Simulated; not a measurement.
# ScCo2Si2, a composed functional: a self-consistent calculation at fixed positions

Program: an electronic-structure code (development build), plane waves with its own PAW datasets. The cell is a known structure type with other elements put in, then strained and with its atoms displaced. It was generated, and needn't be a real material.

## Input

Lengths are in Å, energies in eV and positions fractional. Keys for the starting density, mixing and convergence are left out.

```yaml
crystal:
  lattice:
    - [-0.004728, 3.753488, -0.005323]
    - [3.751624, -0.004728, 0.008729]
    - [1.862515, 1.881046, -4.695756]
  atoms:
    - { symbol: Sc, position: [0.041298, 0.980544, 0.003027] }
    - { symbol: Co, position: [0.705558, 0.242482, 0.518109] }
    - { symbol: Co, position: [0.22421, 0.717219, 0.490235] }
    - { symbol: Si, position: [0.404871, 0.318939, 0.25559] }
    - { symbol: Si, position: [0.606396, 0.607214, 0.754286] }
kpoints:
  mp_grid: { grid: [3, 3, 2], shift: [0, 0, 0] }
magnetization:
  spin_polarized: false
scf:
  occupations: { method: fermi_dirac }
hamiltonian:
  pseudopotentials: { kind: paw }
  xc: { preset: r2scan0, exx: 0.133 }
basis:
  ecutwfc: 500
```

## Result

The hybrid ran on the mesh above. Its free energy and density were then corrected to a 5×5×4 mesh, by adding the change that an r2SCAN run showed between the two meshes.

- Free energy: -13680.6427 eV per cell, -2736.1285 eV per atom (its zero depends on the PAW datasets)
- Valence electrons: 53
- k-points at the start of the run: 10
- Spin: not polarised

Electrons near each atom are the smooth valence density's integral over a sphere (radii in Å: Sc 1.40, Co 1.39, Si 1.40). The spheres may overlap, only waves up to 11 Å⁻¹ are summed, and the values aren't ionic charges.

| Atom | Electrons |
|---|---|
| Sc 1 | 9.52 |
| Co 2 | 17.56 |
| Co 3 | 17.49 |
| Si 4 | 4.28 |
| Si 5 | 4.18 |

Long-wave Fourier components of the smooth valence density, as its integral over the cell times exp(-iG·r), in electrons:

| h k l | d, Å | Re | Im |
|---|---|---|---|
| 0 0 1 | 4.697 | -21.4 | 0.62 |
| 0 1 0 | 3.490 | 2.99 | 0.13 |
| 1 0 1 | 3.489 | 4.18 | -2.02 |
| 1 0 0 | 3.482 | 2.70 | -2.11 |
| 0 1 1 | 3.478 | 9.14 | 0.69 |
| 1 -1 0 | 2.657 | -16.9 | -4.74 |
| 1 1 1 | 2.650 | -15.5 | -8.10 |
| 0 1 -1 | 2.410 | 5.50 | 0.89 |
| 1 0 2 | 2.408 | 8.09 | -1.16 |
| 1 0 -1 | 2.401 | 8.56 | -0.45 |
| 0 1 2 | 2.399 | -0.02 | 0.11 |
| 0 0 2 | 2.349 | 25.4 | -1.24 |
| 1 -1 1 | 2.318 | 25.7 | -0.31 |
| 1 1 0 | 2.309 | 25.0 | 6.68 |

This state isn't known to be the ground state.
